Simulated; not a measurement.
# Sb2Cd2Cl2Se4, a composed functional: a self-consistent calculation at fixed positions

Program: an electronic-structure code (development build), plane waves with its own PAW datasets. The cell is a known structure type with other elements put in, at an estimated volume. It was generated, and needn't be a real material.

## Input

Lengths are in Å, energies in eV and positions fractional. Keys for the starting density, mixing and convergence are left out.

```yaml
crystal:
  lattice:
    - [0.0, 3.929446, 0.0]
    - [6.466443, -1.964723, 0.0]
    - [0.187076, 0.0, -9.655372]
  atoms:
    - { symbol: Sb, position: [0.28673, 0.57346, 0.31185] }
    - { symbol: Sb, position: [0.71327, 0.42654, 0.68815] }
    - { symbol: Cd, position: [0.0, 0.0, 0.0] }
    - { symbol: Cd, position: [0.0, 0.0, 0.5] }
    - { symbol: Cl, position: [0.36487, 0.72974, 0.92411] }
    - { symbol: Cl, position: [0.63513, 0.27026, 0.07589] }
    - { symbol: Se, position: [0.35424, 0.70848, 0.54971] }
    - { symbol: Se, position: [0.64576, 0.29152, 0.45029] }
    - { symbol: Se, position: [0.91539, 0.83078, 0.25877] }
    - { symbol: Se, position: [0.08461, 0.16922, 0.74123] }
kpoints:
  mp_grid: { grid: [4, 2, 1], shift: [0, 0, 0] }
magnetization:
  spin_polarized: false
scf:
  occupations: { method: fermi_dirac }
hamiltonian:
  pseudopotentials: { kind: paw }
  xc: { exchange: pbesol, correlation: pbesol, exx: { coeff: 0.21 } }
basis:
  ecutwfc: 420
```

## Result

The hybrid ran on the mesh above. Its free energy and density were then corrected to a 5×3×2 mesh, by adding the change that a PBEsol run showed between the two meshes.

- Free energy: -53146.5319 eV per cell, -5314.6532 eV per atom (its zero depends on the PAW datasets)
- Valence electrons: 148
- k-points at the start of the run: 6
- Spin: not polarised

Electrons near each atom are the smooth valence density's integral over a sphere (radii in Å: Sb 1.40, Cd 1.40, Cl 1.28, Se 1.40). The spheres may overlap, only waves up to 11 Å⁻¹ are summed, and the values aren't ionic charges.

| Atom | Electrons |
|---|---|
| Sb 1 | 13.06 |
| Sb 2 | 13.06 |
| Cd 3 | 18.55 |
| Cd 4 | 18.80 |
| Cl 5 | 6.16 |
| Cl 6 | 6.16 |
| Se 7 | 15.16 |
| Se 8 | 15.16 |
| Se 9 | 15.16 |
| Se 10 | 15.16 |

Long-wave Fourier components of the smooth valence density, as its integral over the cell times exp(-iG·r), in electrons:

| h k l | d, Å | Re | Im |
|---|---|---|---|
| 0 0 1 | 9.655 | -29.7 | 0.00 |
| 0 1 0 | 6.465 | 17.9 | 0.00 |
| 0 1 1 | 5.421 | 34.0 | 0.00 |
| 0 1 -1 | 5.325 | -7.82 | 0.00 |
| 0 0 2 | 4.828 | 18.3 | 0.00 |
| 0 1 2 | 3.905 | 23.9 | 0.00 |
| 0 1 -2 | 3.833 | 28.5 | 0.00 |
| 1 0 0 | 3.760 | 26.0 | 0.00 |
| 1 -1 0 | 3.760 | 26.0 | 0.00 |
| 1 0 1 | 3.510 | 12.3 | 0.00 |
| 1 -1 -1 | 3.510 | 12.3 | 0.00 |
| 1 0 -1 | 3.497 | 6.29 | 0.00 |
| 1 -1 1 | 3.497 | 6.29 | 0.00 |
| 0 2 0 | 3.233 | 0.06 | 0.00 |

This state isn't known to be the ground state.
